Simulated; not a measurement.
# Nb2P2S2, LDA with spin-orbit coupling: a self-consistent calculation at fixed positions

Program: an electronic-structure code (development build), plane waves with its own PAW datasets. The cell is strained, with displaced atoms. It was generated, and needn't be a real material.

## Input

Lengths are in Å, energies in eV and positions fractional. Keys for the starting density, mixing and convergence are left out.

```yaml
crystal:
  lattice:
    - [-0.000527, -0.04326, 4.773041]
    - [3.403361, 0.003424, -0.000384]
    - [1.707859, 6.060106, -2.441096]
  atoms:
    - { symbol: Nb, position: [0.631609, 0.929304, 0.272841], spin: 1, spin_axis: [0.25291, 0.89742, -0.36149] }
    - { symbol: Nb, position: [0.404376, 0.104103, 0.766023], spin: 1, spin_axis: [0.25291, 0.89742, -0.36149] }
    - { symbol: P, position: [0.190058, 0.492644, 0.978148] }
    - { symbol: P, position: [0.788139, 0.389178, 0.037318] }
    - { symbol: S, position: [0.193084, 0.78013, 0.423151] }
    - { symbol: S, position: [0.784134, 0.245792, 0.553554] }
kpoints:
  mp_grid: { grid: [4, 6, 3], shift: [0.5, 0.0, 0.0] }
magnetization:
  noncollinear: true
  spin_orbit: true
scf:
  occupations: { method: cold, width: 0.0376 }
hamiltonian:
  pseudopotentials: { kind: paw_fr }
  xc: lda
basis:
  ecutwfc: 420
```

## Result

- Free energy: -12082.1077 eV per cell, -2013.6846 eV per atom (its zero depends on the PAW datasets)
- Energy extrapolated to zero smearing: -12082.1076 eV per cell
- Valence electrons: 48
- k-points at the start of the run: 72
- Spin: spinor wavefunctions, with every site's spin moment under 0.01 μB

Electrons near each atom are the smooth valence density's integral over a sphere (radii in Å: Nb 1.40, P 1.39, S 1.32). The spheres may overlap, only waves up to 11 Å⁻¹ are summed, and the values aren't ionic charges.

| Atom | Electrons |
|---|---|
| Nb 1 | 11.70 |
| Nb 2 | 11.34 |
| P 3 | 4.78 |
| P 4 | 5.10 |
| S 5 | 5.41 |
| S 6 | 5.54 |

Long-wave Fourier components of the smooth valence density, as its integral over the cell times exp(-iG·r), in electrons:

| h k l | d, Å | Re | Im |
|---|---|---|---|
| 0 0 1 | 6.036 | -1.77 | -0.98 |
| 1 0 -1 | 4.466 | -10.3 | -0.04 |
| 1 0 0 | 4.411 | -9.89 | 1.90 |
| 0 1 1 | 3.277 | 5.09 | -3.09 |
| 0 1 0 | 3.274 | 9.53 | -2.90 |
| 1 0 -2 | 3.104 | 7.75 | 1.61 |
| 1 0 1 | 3.049 | 7.22 | -2.58 |
| 0 0 2 | 3.018 | -6.23 | 3.57 |
| 1 -1 -1 | 2.771 | -8.37 | -0.72 |
| 1 1 0 | 2.771 | -7.29 | 2.71 |
| 0 1 2 | 2.601 | -14.1 | 2.57 |
| 0 1 -1 | 2.596 | -9.79 | -0.67 |
| 1 -1 -2 | 2.530 | -0.27 | 0.90 |
| 1 1 -1 | 2.527 | -4.74 | 0.64 |

This state isn't known to be the ground state.
